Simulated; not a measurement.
# As8O4S4, r2SCAN: a self-consistent calculation at fixed positions

Program: an electronic-structure code (development build), plane waves with its own PAW datasets. The cell is a known structure type with other elements put in, at an estimated volume. It was generated, and needn't be a real material.

## Input

Lengths are in Å, energies in eV and positions fractional. Keys for the starting density, mixing and convergence are left out.

```yaml
crystal:
  lattice:
    - [6.238382, 0.0, 0.0]
    - [0.0, 8.236873, 0.0]
    - [0.0, 0.0, 6.889824]
  atoms:
    - { symbol: As, position: [0.15, 0.399, 0.283] }
    - { symbol: As, position: [0.85, 0.601, 0.783] }
    - { symbol: As, position: [0.35, 0.399, 0.783] }
    - { symbol: As, position: [0.65, 0.601, 0.283] }
    - { symbol: O, position: [0.246, 0.095, 0.115] }
    - { symbol: O, position: [0.754, 0.905, 0.615] }
    - { symbol: O, position: [0.254, 0.095, 0.615] }
    - { symbol: O, position: [0.746, 0.905, 0.115] }
    - { symbol: S, position: [0.038, 0.1917, 0.25] }
    - { symbol: S, position: [0.962, 0.8083, 0.75] }
    - { symbol: S, position: [0.462, 0.1917, 0.75] }
    - { symbol: S, position: [0.538, 0.8083, 0.25] }
    - { symbol: As, position: [0.883, 0.273, 0.034] }
    - { symbol: As, position: [0.117, 0.727, 0.534] }
    - { symbol: As, position: [0.617, 0.273, 0.534] }
    - { symbol: As, position: [0.383, 0.727, 0.034] }
kpoints:
  mp_grid: { grid: [3, 3, 3], shift: [0.5, 0.5, 0.5] }
magnetization:
  spin_polarized: false
scf:
  occupations: { method: fermi_dirac, width: 0.129 }
  lower_state_search: "off"
hamiltonian:
  pseudopotentials: { kind: paw }
  xc: r2scan
basis:
  ecutwfc: 500
```

## Result

- Free energy: -44784.8971 eV per cell, -2799.0561 eV per atom (its zero depends on the PAW datasets)
- Energy extrapolated to zero smearing: -44784.6895 eV per cell
- Valence electrons: 168
- k-points at the start of the run: 8
- Spin: not polarised

Electrons near each atom are the smooth valence density's integral over a sphere (radii in Å: As 1.40, O 0.95, S 1.32). The spheres may overlap, only waves up to 11 Å⁻¹ are summed, and the values aren't ionic charges.

| Atom | Electrons |
|---|---|
| As 1 | 14.47 |
| As 2 | 14.47 |
| As 3 | 14.47 |
| As 4 | 14.47 |
| O 5 | 5.50 |
| O 6 | 5.50 |
| O 7 | 5.50 |
| O 8 | 5.50 |
| S 9 | 6.58 |
| S 10 | 6.58 |
| S 11 | 6.58 |
| S 12 | 6.58 |
| As 13 | 14.33 |
| As 14 | 14.33 |
| As 15 | 14.33 |
| As 16 | 14.33 |

Long-wave Fourier components of the smooth valence density, as its integral over the cell times exp(-iG·r), in electrons:

| h k l | d, Å | Re | Im |
|---|---|---|---|
| 0 1 0 | 8.237 | -26.2 | 0.00 |
| 1 1 0 | 4.973 | -6.81 | 0.00 |
| 1 -1 0 | 4.973 | 6.81 | 0.00 |
| 0 2 0 | 4.118 | -34.3 | 0.00 |
| 1 1 1 | 4.032 | -36.7 | -30.3 |
| 1 1 -1 | 4.032 | 36.7 | -30.3 |
| 1 -1 1 | 4.032 | 36.7 | 30.3 |
| 1 -1 -1 | 4.032 | -36.7 | 30.3 |
| 0 0 2 | 3.445 | -10.2 | -19.7 |
| 1 2 0 | 3.437 | 5.50 | 0.00 |
| 1 -2 0 | 3.437 | -5.50 | 0.00 |
| 0 1 2 | 3.178 | 23.1 | -25.8 |
| 0 1 -2 | 3.178 | 23.1 | 25.8 |
| 2 0 0 | 3.119 | -16.7 | 0.00 |

This state isn't known to be the ground state.
